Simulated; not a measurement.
# Cs2Co2Cl6, a composed functional: a self-consistent calculation at fixed positions

Program: an electronic-structure code (development build), plane waves with its own PAW datasets. The cell is strained, with displaced atoms. It was generated, and needn't be a real material.

## Input

Lengths are in Å, energies in eV and positions fractional. Keys for the starting density, mixing and convergence are left out.

```yaml
crystal:
  lattice:
    - [7.116389, 0.032449, 0.110109]
    - [-3.530093, 6.362782, -0.12048]
    - [0.092215, -0.063269, 6.136514]
  atoms:
    - { symbol: Cs, position: [0.308921, 0.666533, 0.734717] }
    - { symbol: Cs, position: [0.690733, 0.372306, 0.257656] }
    - { symbol: Co, position: [0.997971, 0.019581, 0.98876] }
    - { symbol: Co, position: [0.025698, 0.078073, 0.553142] }
    - { symbol: Cl, position: [0.184371, 0.854934, 0.231883] }
    - { symbol: Cl, position: [0.332247, 0.190043, 0.726155] }
    - { symbol: Cl, position: [0.176807, 0.371138, 0.252976] }
    - { symbol: Cl, position: [0.85054, 0.107049, 0.764469] }
    - { symbol: Cl, position: [0.690826, 0.864655, 0.25071] }
    - { symbol: Cl, position: [0.782507, 0.600951, 0.738507] }
kpoints:
  mp_grid: { grid: [3, 3, 3], shift: [0.0, 0.0, 0.0] }
magnetization:
  spin_polarized: false
scf:
  occupations: { method: cold, width: 0.2312 }
  lower_state_search: "off"
hamiltonian:
  pseudopotentials: { kind: paw }
  xc: { exchange: r2scan, correlation: pbesol }
basis:
  ecutwfc: 500
```

## Result

- Free energy: -28192.8700 eV per cell, -2819.2870 eV per atom (its zero depends on the PAW datasets)
- Energy extrapolated to zero smearing: -28192.8248 eV per cell
- Valence electrons: 94
- k-points at the start of the run: 14
- Spin: not polarised

Electrons near each atom are the smooth valence density's integral over a sphere (radii in Å: Cs 1.40, Co 1.39, Cl 1.28). The spheres may overlap, only waves up to 11 Å⁻¹ are summed, and the values aren't ionic charges.

| Atom | Electrons |
|---|---|
| Cs 1 | 6.68 |
| Cs 2 | 6.70 |
| Co 3 | 16.30 |
| Co 4 | 16.90 |
| Cl 5 | 6.18 |
| Cl 6 | 6.25 |
| Cl 7 | 6.19 |
| Cl 8 | 6.80 |
| Cl 9 | 6.18 |
| Cl 10 | 6.20 |

Long-wave Fourier components of the smooth valence density, as its integral over the cell times exp(-iG·r), in electrons:

| h k l | d, Å | Re | Im |
|---|---|---|---|
| 0 1 0 | 6.378 | 26.6 | -8.93 |
| 1 0 0 | 6.238 | 30.8 | -2.09 |
| 1 -1 0 | 6.188 | 31.1 | 7.61 |
| 0 0 1 | 6.133 | -0.38 | 5.94 |
| 0 1 -1 | 4.467 | 0.42 | 0.31 |
| 1 -1 1 | 4.438 | -1.13 | 6.18 |
| 1 0 1 | 4.410 | 3.03 | 7.65 |
| 0 1 1 | 4.376 | 6.58 | 9.91 |
| 1 0 -1 | 4.337 | 0.93 | -2.06 |
| 1 -1 -1 | 4.278 | 2.54 | -9.76 |
| 1 1 0 | 3.665 | 24.5 | -10.3 |
| 1 -2 0 | 3.635 | 23.4 | 20.8 |
| 2 -1 0 | 3.557 | 26.5 | 9.31 |
| 0 2 0 | 3.189 | 15.4 | -12.0 |

This state isn't known to be the ground state.
